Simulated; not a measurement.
# KAs2Li, r2SCAN: a self-consistent calculation at fixed positions

Program: an electronic-structure code (development build), plane waves with its own PAW datasets. The cell is a known structure type with other elements put in, at an estimated volume, with no exact symmetry. It was generated, and needn't be a real material.

## Input

Lengths are in Å, energies in eV and positions fractional. Keys for the starting density, mixing and convergence are left out.

```yaml
crystal:
  lattice:
    - [-0.07466746, 3.42252856, 3.39990421]
    - [3.48268498, -0.06979156, 3.3950283]
    - [3.61154232, 3.54651101, -0.1986489]
  atoms:
    - { symbol: K, position: [0.448943, 0.480709, 0.525108] }
    - { symbol: As, position: [0.292807, 0.270114, 0.191976] }
    - { symbol: As, position: [0.703591, 0.765435, 0.78519] }
    - { symbol: Li, position: [0.953215, 0.980821, 0.98067] }
kpoints:
  mp_grid: { grid: [5, 5, 4], shift: [0.0, 0.0, 0.5] }
magnetization:
  spin_polarized: false
scf:
  occupations: { method: methfessel_paxton, width: 0.0287 }
  lower_state_search: "off"
hamiltonian:
  pseudopotentials: { kind: paw }
  xc: r2scan
basis:
  ecutwfc: 500
```

## Result

- Free energy: -11476.4286 eV per cell, -2869.1071 eV per atom (its zero depends on the PAW datasets)
- Energy extrapolated to zero smearing: -11476.4287 eV per cell
- Valence electrons: 42
- k-points at the start of the run: 50
- Spin: not polarised

Electrons near each atom are the smooth valence density's integral over a sphere (radii in Å: K 1.40, As 1.40, Li 1.40). The spheres may overlap, only waves up to 11 Å⁻¹ are summed, and the values aren't ionic charges.

| Atom | Electrons |
|---|---|
| K 1 | 8.02 |
| As 2 | 13.79 |
| As 3 | 13.80 |
| Li 4 | 2.57 |

Long-wave Fourier components of the smooth valence density, as its integral over the cell times exp(-iG·r), in electrons:

| h k l | d, Å | Re | Im |
|---|---|---|---|
| 0 0 1 | 4.253 | 2.71 | 1.79 |
| 1 0 0 | 4.057 | -10.5 | -1.42 |
| 0 1 0 | 4.054 | -4.47 | -0.46 |
| 1 1 1 | 3.945 | -4.10 | -0.62 |
| 0 1 1 | 3.580 | -13.7 | 1.14 |
| 1 0 1 | 3.515 | -14.5 | -0.08 |
| 1 1 0 | 3.489 | -14.0 | 5.36 |
| 1 0 -1 | 2.573 | 20.4 | 1.36 |
| 0 1 -1 | 2.547 | 22.4 | -1.94 |
| 1 1 2 | 2.524 | 22.3 | 2.27 |
| 1 -1 0 | 2.492 | 22.3 | 3.17 |
| 1 2 1 | 2.430 | 21.9 | 0.18 |
| 2 1 1 | 2.411 | 20.5 | 3.16 |
| 0 1 2 | 2.204 | -10.4 | 0.95 |

This state isn't known to be the ground state.
